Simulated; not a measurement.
# Li2Mg2Sn8, PBE with spin-orbit coupling: a self-consistent calculation at fixed positions

Program: an electronic-structure code (development build), plane waves with its own PAW datasets. The cell is a known structure type with other elements put in, then strained and with its atoms displaced. It was generated, and needn't be a real material.

## Input

Lengths are in Å, energies in eV and positions fractional. Keys for the starting density, mixing and convergence are left out.

```yaml
crystal:
  lattice:
    - [0.145022, 6.736706, 0.042787]
    - [6.529836, 0.145022, 0.024175]
    - [3.316577, 3.403957, -6.03366]
  atoms:
    - { symbol: Li, position: [0.003843, 0.989511, 0.987088] }
    - { symbol: Li, position: [0.515024, 0.513908, 0.981241] }
    - { symbol: Mg, position: [0.251372, 0.264914, 0.483992] }
    - { symbol: Mg, position: [0.760793, 0.767611, 0.484568] }
    - { symbol: Sn, position: [0.697215, 0.527276, 0.272726] }
    - { symbol: Sn, position: [0.548793, 0.028142, 0.248914] }
    - { symbol: Sn, position: [0.026165, 0.199694, 0.256044] }
    - { symbol: Sn, position: [0.201035, 0.708343, 0.27237] }
    - { symbol: Sn, position: [0.793664, 0.296465, 0.732843] }
    - { symbol: Sn, position: [0.968851, 0.793137, 0.723552] }
    - { symbol: Sn, position: [0.470148, 0.970375, 0.742213] }
    - { symbol: Sn, position: [0.287352, 0.476529, 0.741702] }
kpoints:
  mp_grid: { grid: [3, 3, 3], shift: [0.0, 0.0, 0.5] }
magnetization:
  noncollinear: true
  spin_orbit: true
scf:
  occupations: { method: fermi_dirac }
hamiltonian:
  pseudopotentials: { kind: paw_fr }
  xc: pbe
basis:
  ecutwfc: 420
```

## Result

- Free energy: -52467.9661 eV per cell, -4372.3305 eV per atom (its zero depends on the PAW datasets)
- Energy extrapolated to zero smearing: -52467.8860 eV per cell
- Valence electrons: 138
- k-points at the start of the run: 14
- Spin: spinor wavefunctions, with every site's spin moment under 0.01 μB

Electrons near each atom are the smooth valence density's integral over a sphere (radii in Å: Li 1.40, Mg 1.40, Sn 1.40). The spheres may overlap, only waves up to 11 Å⁻¹ are summed, and the values aren't ionic charges.

| Atom | Electrons |
|---|---|
| Li 1 | 2.78 |
| Li 2 | 2.77 |
| Mg 3 | 9.14 |
| Mg 4 | 9.25 |
| Sn 5 | 12.23 |
| Sn 6 | 12.24 |
| Sn 7 | 12.25 |
| Sn 8 | 12.27 |
| Sn 9 | 12.24 |
| Sn 10 | 12.25 |
| Sn 11 | 12.22 |
| Sn 12 | 12.22 |

Long-wave Fourier components of the smooth valence density, as its integral over the cell times exp(-iG·r), in electrons:

| h k l | d, Å | Re | Im |
|---|---|---|---|
| 0 0 1 | 6.067 | -20.9 | -1.27 |
| 1 0 0 | 5.917 | 1.10 | 1.70 |
| 1 0 1 | 5.856 | -0.95 | -0.61 |
| 0 1 0 | 5.763 | 0.45 | 1.02 |
| 0 1 1 | 5.731 | 1.27 | -2.94 |
| 1 1 1 | 4.791 | -3.26 | -3.01 |
| 1 -1 0 | 4.586 | -2.69 | 2.03 |
| 1 1 0 | 3.785 | -7.96 | 3.07 |
| 1 1 2 | 3.735 | -9.41 | 0.46 |
| 1 -1 -1 | 3.665 | -11.0 | 3.08 |
| 1 -1 1 | 3.652 | -9.31 | -1.69 |
| 1 0 -1 | 3.486 | -3.23 | -0.48 |
| 1 0 2 | 3.448 | 2.07 | -2.47 |
| 0 1 -1 | 3.448 | 1.75 | -0.43 |

This state isn't known to be the ground state.
